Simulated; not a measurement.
# Se4LuZr, r2SCAN: a self-consistent calculation at fixed positions

Program: an electronic-structure code (development build), plane waves with its own PAW datasets. The cell is a known structure type with other elements put in, at an estimated volume. It was generated, and needn't be a real material.

## Input

Lengths are in Å, energies in eV and positions fractional. Keys for the starting density, mixing and convergence are left out.

```yaml
crystal:
  lattice:
    - [6.307478, 0.0, 0.0]
    - [0.0, 3.793793, 0.0]
    - [0.0, 0.0, 6.410879]
  atoms:
    - { symbol: Se, position: [0.25, 0.0, 0.33] }
    - { symbol: Se, position: [0.75, 0.0, 0.67] }
    - { symbol: Lu, position: [0.0, 0.0, 0.0] }
    - { symbol: Se, position: [0.25, 0.5, 0.83] }
    - { symbol: Se, position: [0.75, 0.5, 0.17] }
    - { symbol: Zr, position: [0.0, 0.5, 0.5] }
kpoints:
  mp_grid: { grid: [3, 5, 3], shift: [0.0, 0.0, 0.0] }
magnetization:
  spin_polarized: false
scf:
  occupations: { method: tetrahedron }
  lower_state_search: "off"
hamiltonian:
  pseudopotentials: { kind: paw }
  xc: r2scan
basis:
  ecutwfc: 500
```

## Result

- Free energy: -40860.1650 eV per cell, -6810.0275 eV per atom (its zero depends on the PAW datasets)
- Valence electrons: 101
- k-points at the start of the run: 15
- Spin: not polarised

Electrons near each atom are the smooth valence density's integral over a sphere (radii in Å: Se 1.40, Lu 1.40, Zr 1.40). The spheres may overlap, only waves up to 11 Å⁻¹ are summed, and the values aren't ionic charges.

| Atom | Electrons |
|---|---|
| Se 1 | 15.14 |
| Se 2 | 15.14 |
| Lu 3 | 23.08 |
| Se 4 | 15.15 |
| Se 5 | 15.15 |
| Zr 6 | 9.96 |

Long-wave Fourier components of the smooth valence density, as its integral over the cell times exp(-iG·r), in electrons:

| h k l | d, Å | Re | Im |
|---|---|---|---|
| 0 0 1 | 6.411 | 12.7 | 0.00 |
| 1 0 0 | 6.308 | 32.2 | 0.00 |
| 1 0 1 | 4.496 | 12.3 | 0.00 |
| 1 0 -1 | 4.496 | 12.3 | 0.00 |
| 0 1 0 | 3.794 | 12.0 | 0.00 |
| 0 1 1 | 3.265 | 2.21 | 0.00 |
| 0 1 -1 | 3.265 | 2.21 | 0.00 |
| 1 1 0 | 3.251 | 11.6 | 0.00 |
| 1 -1 0 | 3.251 | 11.6 | 0.00 |
| 0 0 2 | 3.205 | -0.31 | 0.00 |
| 2 0 0 | 3.154 | -21.1 | 0.00 |
| 1 1 1 | 2.900 | -15.1 | 0.00 |
| 1 1 -1 | 2.900 | 59.8 | 0.00 |
| 1 -1 1 | 2.900 | -15.1 | 0.00 |

This state isn't known to be the ground state.
